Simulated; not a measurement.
# Cs2P6Al, PBE: a self-consistent calculation at fixed positions

Program: an electronic-structure code (development build), plane waves with its own PAW datasets. The cell is a known structure type with other elements put in, at an estimated volume. It was generated, and needn't be a real material.

## Input

Lengths are in Å, energies in eV and positions fractional. Keys for the starting density, mixing and convergence are left out.

```yaml
crystal:
  lattice:
    - [0.0, 4.847989, 4.847989]
    - [4.847989, 0.0, 4.847989]
    - [4.847989, 4.847989, 0.0]
  atoms:
    - { symbol: Cs, position: [0.25, 0.25, 0.25] }
    - { symbol: Cs, position: [0.75, 0.75, 0.75] }
    - { symbol: P, position: [0.75, 0.25, 0.25] }
    - { symbol: P, position: [0.25, 0.75, 0.25] }
    - { symbol: P, position: [0.25, 0.75, 0.75] }
    - { symbol: P, position: [0.75, 0.25, 0.75] }
    - { symbol: P, position: [0.25, 0.25, 0.75] }
    - { symbol: P, position: [0.75, 0.75, 0.25] }
    - { symbol: Al, position: [0.0, 0.0, 0.0] }
kpoints:
  mp_grid: { grid: [3, 3, 3], shift: [0.0, 0.0, 0.0] }
magnetization:
  spin_polarized: false
scf:
  occupations: { method: gaussian, width: 0.1586 }
  lower_state_search: "off"
hamiltonian:
  pseudopotentials: { kind: paw }
  xc: pbe
basis:
  ecutwfc: 420
```

## Result

- Free energy: -16406.4570 eV per cell, -1822.9397 eV per atom (its zero depends on the PAW datasets)
- Energy extrapolated to zero smearing: -16406.4084 eV per cell
- Valence electrons: 51
- k-points at the start of the run: 4
- Spin: not polarised

Electrons near each atom are the smooth valence density's integral over a sphere (radii in Å: Cs 1.40, P 1.39, Al 1.40). The spheres may overlap, only waves up to 11 Å⁻¹ are summed, and the values aren't ionic charges.

| Atom | Electrons |
|---|---|
| Cs 1 | 6.75 |
| Cs 2 | 6.75 |
| P 3 | 4.01 |
| P 4 | 4.01 |
| P 5 | 4.01 |
| P 6 | 4.01 |
| P 7 | 4.01 |
| P 8 | 4.01 |
| Al 9 | 2.53 |

Long-wave Fourier components of the smooth valence density, as its integral over the cell times exp(-iG·r), in electrons:

| h k l | d, Å | Re | Im |
|---|---|---|---|
| 0 0 1 | 5.598 | 1.86 | 0.00 |
| 0 1 0 | 5.598 | 1.86 | 0.00 |
| 1 0 0 | 5.598 | 1.86 | 0.00 |
| 1 1 1 | 5.598 | 1.86 | 0.00 |
| 0 1 1 | 4.848 | -3.13 | 0.00 |
| 1 0 1 | 4.848 | -3.13 | 0.00 |
| 1 1 0 | 4.848 | -3.13 | 0.00 |
| 0 1 -1 | 3.428 | 4.00 | 0.00 |
| 1 0 -1 | 3.428 | 4.00 | 0.00 |
| 1 1 2 | 3.428 | 4.00 | 0.00 |
| 1 2 1 | 3.428 | 4.00 | 0.00 |
| 1 -1 0 | 3.428 | 4.00 | 0.00 |
| 2 1 1 | 3.428 | 4.00 | 0.00 |
| 0 1 2 | 2.923 | 0.41 | 0.00 |

This state isn't known to be the ground state.
